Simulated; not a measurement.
# Hf2Tm4, PBE with spin-orbit coupling: a self-consistent calculation at fixed positions

Program: an electronic-structure code (development build), plane waves with its own PAW datasets. The cell is a known structure type with other elements put in, at an estimated volume. It was generated, and needn't be a real material.

## Input

Lengths are in Å, energies in eV and positions fractional. Keys for the starting density, mixing and convergence are left out.

```yaml
crystal:
  lattice:
    - [0.0, 4.18733794, 4.18733794]
    - [4.18733794, 0.0, 4.18733794]
    - [4.18733794, 4.18733794, 0.0]
  atoms:
    - { symbol: Hf, position: [0.0, 0.0, 0.0] }
    - { symbol: Hf, position: [0.25, 0.25, 0.25] }
    - { symbol: Tm, position: [0.625, 0.625, 0.625], spin: 2, spin_axis: [0.0, 0.70711, 0.70711] }
    - { symbol: Tm, position: [0.125, 0.625, 0.625], spin: 2, spin_axis: [0.0, 0.70711, 0.70711] }
    - { symbol: Tm, position: [0.625, 0.625, 0.125], spin: 2, spin_axis: [0.0, 0.70711, 0.70711] }
    - { symbol: Tm, position: [0.625, 0.125, 0.625], spin: 2, spin_axis: [0.0, 0.70711, 0.70711] }
kpoints:
  mp_grid: { grid: [4, 4, 4], shift: [0.0, 0.0, 0.0] }
magnetization:
  noncollinear: true
  spin_orbit: true
scf:
  occupations: { method: methfessel_paxton, width: 0.0398 }
hamiltonian:
  pseudopotentials: { kind: paw_fr }
  xc: pbe
basis:
  ecutwfc: 420
```

## Result

- Free energy: -83183.4063 eV per cell, -13863.9010 eV per atom (its zero depends on the PAW datasets)
- Energy extrapolated to zero smearing: -83183.4062 eV per cell
- Valence electrons: 144
- k-points at the start of the run: 18
- Spin: spinor wavefunctions
- Total spin moment of the cell: about (0.0, 0.4, 0.4) μB

Electrons near each atom are the smooth valence density's integral over a sphere (radii in Å: Hf 1.40, Tm 1.40). The spheres may overlap, only waves up to 11 Å⁻¹ are summed, and the values aren't ionic charges. The spin moments are the program's own, under a smooth weight round each atom that overlaps its neighbours', so an atom can show some of a neighbour's spin and they needn't add up to the total.

| Atom | Electrons | Spin moment (x, y, z), μB |
|---|---|---|
| Hf 1 | 23.63 | 0.00, -0.01, -0.01 |
| Hf 2 | 23.63 | 0.00, -0.01, -0.01 |
| Tm 3 | 21.13 | 0.69, -0.40, -0.40 |
| Tm 4 | 21.13 | -0.69, -0.40, -0.40 |
| Tm 5 | 21.13 | 0.00, 0.61, 0.61 |
| Tm 6 | 21.13 | 0.00, 0.61, 0.61 |

Long-wave Fourier components of the smooth valence density, as its integral over the cell times exp(-iG·r), in electrons:

| h k l | d, Å | Re | Im |
|---|---|---|---|
| 0 0 1 | 4.835 | -5.64 | 5.64 |
| 0 1 0 | 4.835 | -5.64 | 5.64 |
| 1 0 0 | 4.835 | -5.64 | 5.64 |
| 1 1 1 | 4.835 | -5.64 | -5.64 |
| 0 1 -1 | 2.961 | 34.4 | 0.00 |
| 1 0 -1 | 2.961 | 34.3 | 0.00 |
| 1 1 2 | 2.961 | 34.3 | 0.00 |
| 1 2 1 | 2.961 | 34.3 | 0.00 |
| 1 -1 0 | 2.961 | 34.3 | 0.00 |
| 2 1 1 | 2.961 | 34.3 | 0.00 |
| 0 1 2 | 2.525 | 35.0 | 35.0 |
| 0 2 1 | 2.525 | 35.0 | 35.0 |
| 1 0 2 | 2.525 | 35.0 | 35.0 |
| 1 1 -1 | 2.525 | 35.0 | -35.0 |

This state isn't known to be the ground state. An open f shell has many self-consistent states, and a run often ends in a higher one.
